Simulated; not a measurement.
# InLu3N, a composed functional: a self-consistent calculation at fixed positions

Program: an electronic-structure code (development build), plane waves with its own PAW datasets. The cell is strained, with displaced atoms. It was generated, and needn't be a real material.

## Input

Lengths are in Å, energies in eV and positions fractional. Keys for the starting density, mixing and convergence are left out.

```yaml
crystal:
  lattice:
    - [4.587499, -0.060537, -0.110749]
    - [-0.060537, 4.685747, -0.020362]
    - [-0.110749, -0.020362, 4.718009]
  atoms:
    - { symbol: In, position: [0.9943, 0.992495, 0.008594] }
    - { symbol: Lu, position: [0.497733, 0.49846, 0.972557] }
    - { symbol: Lu, position: [0.003995, 0.507925, 0.486712] }
    - { symbol: Lu, position: [0.45744, 0.005427, 0.521334] }
    - { symbol: "N", position: [0.518203, 0.544609, 0.505379] }
kpoints:
  mp_grid: { grid: [4, 4, 4], shift: [0.0, 0.0, 0.5] }
magnetization:
  spin_polarized: false
scf:
  occupations: { method: fermi_dirac }
  lower_state_search: "off"
hamiltonian:
  pseudopotentials: { kind: paw }
  xc:
    exchange: { pbe: { weight: 1.0, kappa: 1.253, mu: 0.1922 } }
    correlation: lyp
basis:
  ecutwfc: 420
```

## Result

- Free energy: -50035.9396 eV per cell, -10007.1879 eV per atom (its zero depends on the PAW datasets)
- Energy extrapolated to zero smearing: -50035.9016 eV per cell
- Valence electrons: 93
- k-points at the start of the run: 32
- Spin: not polarised

Electrons near each atom are the smooth valence density's integral over a sphere (radii in Å: In 1.40, Lu 1.40, N 1.02). The spheres may overlap, only waves up to 11 Å⁻¹ are summed, and the values aren't ionic charges.

| Atom | Electrons |
|---|---|
| In 1 | 11.65 |
| Lu 2 | 23.05 |
| Lu 3 | 23.07 |
| Lu 4 | 23.07 |
| N 5 | 4.97 |

Long-wave Fourier components of the smooth valence density, as its integral over the cell times exp(-iG·r), in electrons:

| h k l | d, Å | Re | Im |
|---|---|---|---|
| 0 0 1 | 4.714 | -15.1 | 4.27 |
| 0 1 0 | 4.684 | -14.9 | 1.81 |
| 1 0 0 | 4.582 | -14.2 | -5.48 |
| 1 0 -1 | 3.367 | -7.31 | 12.5 |
| 0 1 -1 | 3.339 | -6.11 | -1.38 |
| 1 -1 0 | 3.320 | -5.35 | -5.23 |
| 0 1 1 | 3.307 | -5.75 | -0.88 |
| 1 1 0 | 3.233 | -5.91 | -3.14 |
| 1 0 1 | 3.210 | -5.98 | -2.69 |
| 1 -1 -1 | 2.751 | 50.9 | 2.84 |
| 1 1 -1 | 2.718 | 50.8 | 2.96 |
| 1 -1 1 | 2.679 | 51.1 | 6.35 |
| 1 1 1 | 2.618 | 50.6 | 6.27 |
| 0 0 2 | 2.357 | 50.7 | 2.65 |

This state isn't known to be the ground state.
